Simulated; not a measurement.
# Y2Hg6, r2SCAN: a self-consistent calculation at fixed positions

Program: an electronic-structure code (development build), plane waves with its own PAW datasets. The cell matches entry 1522354 of the Crystallography Open Database, at 1.023 times its volume per atom.

## Input

Lengths are in Å, energies in eV and positions fractional. Keys for the starting density, mixing and convergence are left out.

```yaml
crystal:
  lattice:
    - [3.295373, 5.707751, 0.0]
    - [-3.295373, 5.707751, 0.0]
    - [0.0, 0.0, 4.907037]
  atoms:
    - { symbol: "Y", position: [0.3333, 0.3334, 0.25] }
    - { symbol: "Y", position: [0.6666, 0.6667, 0.75] }
    - { symbol: Hg, position: [0.833, 0.833, 0.25] }
    - { symbol: Hg, position: [0.167, 0.666, 0.75] }
    - { symbol: Hg, position: [0.334, 0.833, 0.25] }
    - { symbol: Hg, position: [0.167, 0.167, 0.75] }
    - { symbol: Hg, position: [0.833, 0.334, 0.25] }
    - { symbol: Hg, position: [0.666, 0.167, 0.75] }
kpoints:
  mp_grid: { grid: [3, 3, 4], shift: [0.0, 0.0, 0.5] }
magnetization:
  spin_polarized: false
scf:
  occupations: { method: fermi_dirac }
  lower_state_search: "off"
hamiltonian:
  pseudopotentials: { kind: paw }
  xc: r2scan
basis:
  ecutwfc: 500
```

## Result

- Free energy: -90689.9105 eV per cell, -11336.2388 eV per atom (its zero depends on the PAW datasets)
- Energy extrapolated to zero smearing: -90689.8716 eV per cell
- Valence electrons: 142
- k-points at the start of the run: 8
- Spin: not polarised

Electrons near each atom are the smooth valence density's integral over a sphere (radii in Å: Y 1.40, Hg 1.40). The spheres may overlap, only waves up to 11 Å⁻¹ are summed, and the values aren't ionic charges.

| Atom | Electrons |
|---|---|
| Y 1 | 8.80 |
| Y 2 | 8.80 |
| Hg 3 | 18.66 |
| Hg 4 | 18.66 |
| Hg 5 | 18.66 |
| Hg 6 | 18.66 |
| Hg 7 | 18.66 |
| Hg 8 | 18.66 |

Long-wave Fourier components of the smooth valence density, as its integral over the cell times exp(-iG·r), in electrons:

| h k l | d, Å | Re | Im |
|---|---|---|---|
| 1 0 0 | 5.708 | 8.52 | 0.00 |
| 0 1 0 | 5.708 | 8.52 | 0.00 |
| 1 1 0 | 5.708 | 8.52 | 0.00 |
| 1 0 1 | 3.721 | 14.2 | 0.00 |
| 1 0 -1 | 3.721 | -14.2 | 0.00 |
| 0 1 1 | 3.721 | 14.2 | 0.00 |
| 0 1 -1 | 3.721 | -14.2 | 0.00 |
| 1 1 1 | 3.721 | -14.2 | 0.00 |
| 1 1 -1 | 3.721 | 14.2 | 0.00 |
| 1 -1 0 | 3.295 | -15.6 | 0.01 |
| 2 1 0 | 3.295 | -15.6 | 0.00 |
| 1 2 0 | 3.295 | -15.6 | 0.00 |
| 2 0 0 | 2.854 | -40.8 | 0.00 |
| 0 2 0 | 2.854 | -40.8 | 0.00 |

This state isn't known to be the ground state.
